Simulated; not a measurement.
# S7P2Hg2, r2SCAN: a self-consistent calculation at fixed positions

Program: an electronic-structure code (development build), plane waves with its own PAW datasets. The cell is strained, with displaced atoms. It was generated, and needn't be a real material.

## Input

Lengths are in Å, energies in eV and positions fractional. Keys for the starting density, mixing and convergence are left out.

```yaml
crystal:
  lattice:
    - [-0.017206, 5.877537, 0.017478]
    - [5.542317, -2.954842, -0.028284]
    - [2.004457, -0.029425, -8.117141]
  atoms:
    - { symbol: S, position: [0.795272, 0.055511, 0.772506] }
    - { symbol: S, position: [0.733329, 0.953773, 0.244822] }
    - { symbol: S, position: [0.635881, 0.531301, 0.646668] }
    - { symbol: S, position: [0.118805, 0.480842, 0.358625] }
    - { symbol: P, position: [0.926654, 0.839042, 0.704452] }
    - { symbol: P, position: [0.087945, 0.163465, 0.30349] }
    - { symbol: Hg, position: [0.203034, 0.432973, 0.805426] }
    - { symbol: Hg, position: [0.775013, 0.568724, 0.198516] }
    - { symbol: S, position: [0.119385, 0.731937, 0.888517] }
    - { symbol: S, position: [0.375563, 0.253785, 0.104066] }
    - { symbol: S, position: [0.227537, 0.002704, 0.497893] }
kpoints:
  mp_grid: { grid: [4, 4, 3], shift: [0.0, 0.0, 0.5] }
magnetization:
  spin_polarized: false
scf:
  occupations: { method: fermi_dirac }
  lower_state_search: "off"
hamiltonian:
  pseudopotentials: { kind: paw }
  xc: r2scan
basis:
  ecutwfc: 500
```

## Result

- Free energy: -35517.2567 eV per cell, -3228.8415 eV per atom (its zero depends on the PAW datasets)
- Energy extrapolated to zero smearing: -35517.2567 eV per cell
- Valence electrons: 92
- k-points at the start of the run: 26
- Spin: not polarised

Electrons near each atom are the smooth valence density's integral over a sphere (radii in Å: S 1.32, P 1.39, Hg 1.40). The spheres may overlap, only waves up to 11 Å⁻¹ are summed, and the values aren't ionic charges.

| Atom | Electrons |
|---|---|
| S 1 | 5.41 |
| S 2 | 5.41 |
| S 3 | 5.40 |
| S 4 | 5.36 |
| P 5 | 5.41 |
| P 6 | 5.42 |
| Hg 7 | 18.58 |
| Hg 8 | 18.48 |
| S 9 | 5.45 |
| S 10 | 5.33 |
| S 11 | 5.46 |

Long-wave Fourier components of the smooth valence density, as the integral over the cell of the density times exp(-iG·r), in electrons:

| h k l | d, Å | Re | Im |
|---|---|---|---|
| 0 0 1 | 8.110 | 6.92 | 0.09 |
| 0 1 0 | 5.368 | -23.6 | 0.13 |
| 1 -1 0 | 5.165 | 14.2 | -0.46 |
| 1 0 0 | 5.146 | 15.1 | -1.13 |
| 0 1 1 | 5.080 | -5.93 | -0.79 |
| 1 -1 -1 | 4.619 | 21.7 | 2.89 |
| 1 0 1 | 4.582 | 22.0 | 2.96 |
| 1 0 -1 | 4.141 | -21.1 | -2.78 |
| 1 -1 1 | 4.133 | -21.9 | -1.98 |
| 0 0 2 | 4.055 | -31.8 | 1.83 |
| 0 1 -1 | 4.046 | -12.9 | -0.02 |
| 0 1 2 | 3.696 | 21.5 | -0.79 |
| 1 -1 -2 | 3.397 | 15.5 | 0.21 |
| 1 0 2 | 3.373 | 13.5 | -0.51 |

This state isn't known to be the ground state.
